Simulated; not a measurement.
# RbNbBr3, a composed functional: a self-consistent calculation at fixed positions

Program: an electronic-structure code (development build), plane waves with its own PAW datasets. The cell is a known structure type with other elements put in, at an estimated volume. It was generated, and needn't be a real material.

## Input

Lengths are in Å, energies in eV and positions fractional. Keys for the starting density, mixing and convergence are left out.

```yaml
crystal:
  lattice:
    - [-4.988113, 0.0, 0.0]
    - [0.0, -3.635602, 3.662455]
    - [0.0, 3.635602, 3.662455]
  atoms:
    - { symbol: Rb, position: [0.0, 0.02736, 0.02736] }
    - { symbol: Nb, position: [0.5, 0.5057, 0.5057] }
    - { symbol: Br, position: [0.0, 0.5487, 0.5487] }
    - { symbol: Br, position: [0.5, 0.0581, 0.5403] }
    - { symbol: Br, position: [0.5, 0.5403, 0.0581] }
kpoints:
  mp_grid: { grid: [4, 4, 4], shift: [0.0, 0.5, 0.5] }
magnetization:
  spin_polarized: false
scf:
  occupations: { method: fermi_dirac }
  lower_state_search: "off"
hamiltonian:
  pseudopotentials: { kind: paw }
  xc: { exchange: { b88: 0.23, rpbe: 0.77 }, correlation: pbe }
basis:
  ecutwfc: 420
```

## Result

- Free energy: -16211.1299 eV per cell, -3242.2260 eV per atom (its zero depends on the PAW datasets)
- Energy extrapolated to zero smearing: -16211.0462 eV per cell
- Valence electrons: 43
- k-points at the start of the run: 18
- Spin: not polarised

Electrons near each atom are the smooth valence density's integral over a sphere (radii in Å: Rb 1.40, Nb 1.40, Br 1.40). The spheres may overlap, only waves up to 11 Å⁻¹ are summed, and the values aren't ionic charges.

| Atom | Electrons |
|---|---|
| Rb 1 | 7.46 |
| Nb 2 | 11.75 |
| Br 3 | 6.31 |
| Br 4 | 6.35 |
| Br 5 | 6.35 |

Long-wave Fourier components of the smooth valence density, as its integral over the cell times exp(-iG·r), in electrons:

| h k l | d, Å | Re | Im |
|---|---|---|---|
| 0 0 1 | 5.160 | -8.85 | 0.24 |
| 0 1 0 | 5.160 | -8.85 | 0.24 |
| 1 0 0 | 4.988 | -8.67 | 0.00 |
| 0 1 1 | 3.663 | 9.93 | 0.03 |
| 0 1 -1 | 3.636 | 9.51 | 0.00 |
| 1 0 1 | 3.587 | 9.60 | 0.43 |
| 1 0 -1 | 3.587 | 9.60 | -0.43 |
| 1 1 0 | 3.587 | 9.60 | 0.43 |
| 1 -1 0 | 3.587 | 9.60 | -0.43 |
| 1 1 1 | 2.952 | 3.93 | -5.82 |
| 1 -1 -1 | 2.952 | 3.93 | 5.82 |
| 1 1 -1 | 2.938 | 5.60 | 0.00 |
| 1 -1 1 | 2.938 | 5.60 | 0.00 |
| 0 0 2 | 2.580 | 13.8 | -5.01 |

This state isn't known to be the ground state.
